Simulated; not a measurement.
# Yb2Cu2Si2, PBE: a self-consistent calculation at fixed positions

Program: an electronic-structure code (development build), plane waves with its own PAW datasets. The cell is strained, with displaced atoms. It was generated, and needn't be a real material.

## Input

Lengths are in Å, energies in eV and positions fractional. Keys for the starting density, mixing and convergence are left out.

```yaml
crystal:
  lattice:
    - [2.090664, 3.644492, 0.02932]
    - [-2.123379, 3.66338, 0.02022]
    - [0.015754, 0.049516, 7.354478]
  atoms:
    - { symbol: Yb, position: [0.983236, 0.968237, 0.995368] }
    - { symbol: Yb, position: [0.030236, 0.940354, 0.478095] }
    - { symbol: Cu, position: [0.297647, 0.343798, 0.295153] }
    - { symbol: Cu, position: [0.616381, 0.618195, 0.769371] }
    - { symbol: Si, position: [0.304919, 0.31248, 0.737881] }
    - { symbol: Si, position: [0.623803, 0.653978, 0.259336] }
kpoints:
  mp_grid: { grid: [5, 5, 3], shift: [0.5, 0.0, 0.0] }
magnetization:
  spin_polarized: true
scf:
  occupations: { method: fermi_dirac }
hamiltonian:
  pseudopotentials: { kind: paw }
  xc: pbe
basis:
  ecutwfc: 420
```

## Result

- Free energy: -42114.3806 eV per cell, -7019.0634 eV per atom (its zero depends on the PAW datasets)
- Energy extrapolated to zero smearing: -42114.2205 eV per cell
- Valence electrons: 94
- k-points at the start of the run: 38
- Spin: collinear, with every site's spin moment under 0.01 μB

Electrons near each atom are the smooth valence density's integral over a sphere (radii in Å: Yb 1.40, Cu 1.40, Si 1.40). The spheres may overlap, only waves up to 11 Å⁻¹ are summed, and the values aren't ionic charges.

| Atom | Electrons |
|---|---|
| Yb 1 | 22.00 |
| Yb 2 | 22.15 |
| Cu 3 | 18.80 |
| Cu 4 | 18.72 |
| Si 5 | 3.39 |
| Si 6 | 3.45 |

Long-wave Fourier components of the smooth valence density, as its integral over the cell times exp(-iG·r), in electrons:

| h k l | d, Å | Re | Im |
|---|---|---|---|
| 0 0 1 | 7.354 | -3.13 | -1.82 |
| 0 0 2 | 3.677 | 3.70 | 18.3 |
| 0 1 0 | 3.665 | 12.7 | 7.71 |
| 1 1 0 | 3.654 | 25.3 | 4.79 |
| 1 0 0 | 3.636 | 17.7 | -6.51 |
| 1 1 1 | 3.290 | 26.8 | 4.91 |
| 0 1 1 | 3.284 | -16.9 | -2.48 |
| 0 1 -1 | 3.276 | 21.1 | 6.40 |
| 1 0 1 | 3.273 | -21.8 | 2.17 |
| 1 1 -1 | 3.255 | -21.6 | -11.1 |
| 1 0 -1 | 3.246 | 22.4 | 18.5 |
| 1 1 2 | 2.609 | 31.6 | 12.2 |
| 0 1 2 | 2.599 | 46.6 | 7.04 |
| 1 0 2 | 2.599 | 48.1 | 1.42 |

This state isn't known to be the ground state.
